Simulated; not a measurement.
# Na3F3O3Mo, PBE0: a self-consistent calculation at fixed positions

Program: an electronic-structure code (development build), plane waves with its own PAW datasets. The cell is strained, with displaced atoms. It was generated, and needn't be a real material.

## Input

Lengths are in Å, energies in eV and positions fractional. Keys for the starting density, mixing and convergence are left out.

```yaml
crystal:
  lattice:
    - [-0.032755, -3.182766, 4.643484]
    - [2.72224, -1.689842, -4.654115]
    - [5.80222, 0.011319, -0.033489]
  atoms:
    - { symbol: Na, position: [0.234351, 0.414167, 0.392028] }
    - { symbol: F, position: [0.795072, 0.94405, 0.695847] }
    - { symbol: F, position: [0.34937, 0.178681, 0.698734] }
    - { symbol: F, position: [0.13693, 0.485178, 0.678068] }
    - { symbol: O, position: [0.238502, 0.138209, 0.184741] }
    - { symbol: O, position: [0.621121, 0.902616, 0.17257] }
    - { symbol: O, position: [0.89948, 0.574406, 0.200476] }
    - { symbol: Mo, position: [0.015529, 0.04428, 0.001228] }
    - { symbol: Na, position: [0.732147, 0.473574, 0.82849] }
    - { symbol: Na, position: [0.506605, 0.044616, 0.477876] }
kpoints:
  mp_grid: { grid: [2, 3, 2], shift: [0, 0, 0] }
magnetization:
  spin_polarized: false
scf:
  occupations: { method: fermi_dirac }
hamiltonian:
  pseudopotentials: { kind: paw }
  xc: pbe0
basis:
  ecutwfc: 420
```

## Result

The hybrid ran on the mesh above. Its free energy and density were then corrected to a 4×5×4 mesh, by adding the change that a PBE run showed between the two meshes.

- Free energy: -13549.6536 eV per cell, -1354.9654 eV per atom (its zero depends on the PAW datasets)
- Valence electrons: 80
- k-points at the start of the run: 8
- Spin: not polarised

Electrons near each atom are the smooth valence density's integral over a sphere (radii in Å: Na 1.40, F 0.96, O 0.95, Mo 1.40). The spheres may overlap, only waves up to 11 Å⁻¹ are summed, and the values aren't ionic charges.

| Atom | Electrons |
|---|---|
| Na 1 | 8.88 |
| F 2 | 6.76 |
| F 3 | 6.78 |
| F 4 | 6.79 |
| O 5 | 5.82 |
| O 6 | 5.59 |
| O 7 | 5.57 |
| Mo 8 | 13.33 |
| Na 9 | 8.33 |
| Na 10 | 8.53 |

Long-wave Fourier components of the smooth valence density, as its integral over the cell times exp(-iG·r), in electrons:

| h k l | d, Å | Re | Im |
|---|---|---|---|
| 0 0 1 | 4.810 | -0.25 | 3.66 |
| 1 -1 0 | 4.640 | 9.38 | 1.42 |
| 0 1 1 | 4.600 | 9.51 | 0.33 |
| 1 0 0 | 4.583 | 5.34 | -2.82 |
| 1 -1 -1 | 4.063 | 9.88 | -8.77 |
| 0 1 0 | 4.021 | 7.85 | -12.1 |
| 1 0 1 | 4.013 | 7.85 | 10.7 |
| 1 -1 1 | 2.902 | 14.3 | -6.27 |
| 0 1 2 | 2.898 | 15.3 | -14.4 |
| 1 0 -1 | 2.892 | 17.1 | 8.72 |
| 1 -2 -1 | 2.825 | 13.4 | 4.95 |
| 2 -1 0 | 2.814 | 14.7 | -1.44 |
| 1 1 1 | 2.783 | 12.3 | -9.77 |
| 1 -1 -2 | 2.491 | -4.33 | 5.58 |

This state isn't known to be the ground state.
